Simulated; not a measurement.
# Ag2Sb2Ba2, PBEsol: a self-consistent calculation at fixed positions

Program: an electronic-structure code (development build), plane waves with its own PAW datasets. The cell is a slab in vacuum. It was generated, and needn't be a real material.

## Input

Lengths are in Å, energies in eV and positions fractional. Keys for the starting density, mixing and convergence are left out.

```yaml
crystal:
  lattice:
    - [4.869876, 0.0, 0.0]
    - [-0.251875, -8.976184, 0.0]
    - [0.0, 0.0, 19.81738452]
  atoms:
    - { symbol: Ag, position: [0.086427, 0.001319, 0.42891634] }
    - { symbol: Ag, position: [0.093746, 0.506959, 0.43372555] }
    - { symbol: Sb, position: [0.580635, 0.750883, 0.50439322] }
    - { symbol: Sb, position: [0.079953, 0.25911, 0.5686475] }
    - { symbol: Ba, position: [0.583389, 0.257174, 0.50045003] }
    - { symbol: Ba, position: [0.080208, 0.75723, 0.57108366] }
kpoints:
  mp_grid: { grid: [4, 2, 1], shift: [0.5, 0.5, 0.0] }
magnetization:
  spin_polarized: false
scf:
  occupations: { method: fermi_dirac, width: 0.0115 }
  lower_state_search: "off"
hamiltonian:
  pseudopotentials: { kind: paw }
  xc: pbesol
efield:
  axis: 3
  dipole_correction: true
basis:
  ecutwfc: 420
```

## Result

- Free energy: -39580.8944 eV per cell, -6596.8157 eV per atom (its zero depends on the PAW datasets)
- Energy extrapolated to zero smearing: -39580.8944 eV per cell
- Valence electrons: 88
- k-points at the start of the run: 4
- Spin: not polarised

Electrons near each atom are the smooth valence density's integral over a sphere (radii in Å: Ag 1.40, Sb 1.40, Ba 1.40). The spheres may overlap, only waves up to 11 Å⁻¹ are summed, and the values aren't ionic charges.

| Atom | Electrons |
|---|---|
| Ag 1 | 17.82 |
| Ag 2 | 17.83 |
| Sb 3 | 13.22 |
| Sb 4 | 13.22 |
| Ba 5 | 7.54 |
| Ba 6 | 7.55 |

Long-wave Fourier components of the smooth valence density, as its integral over the cell times exp(-iG·r), in electrons:

| h k l | d, Å | Re | Im |
|---|---|---|---|
| 0 0 1 | 19.817 | -80.9 | -4.93 |
| 0 0 2 | 9.909 | 61.7 | 9.12 |
| 0 1 0 | 8.976 | -0.72 | 0.54 |
| 0 1 1 | 8.177 | 3.22 | -1.69 |
| 0 1 -1 | 8.177 | -1.43 | -0.33 |
| 0 1 2 | 6.652 | -5.46 | 3.31 |
| 0 1 -2 | 6.652 | 2.80 | 1.28 |
| 0 0 3 | 6.606 | -36.0 | -11.8 |
| 0 1 3 | 5.320 | 6.83 | -4.93 |
| 0 1 -3 | 5.320 | -3.26 | -3.28 |
| 0 0 4 | 4.954 | 10.5 | 12.1 |
| 1 0 0 | 4.868 | 27.1 | -17.0 |
| 1 0 1 | 4.727 | -26.7 | 9.56 |
| 1 0 -1 | 4.727 | -19.3 | 19.6 |

This state isn't known to be the ground state.
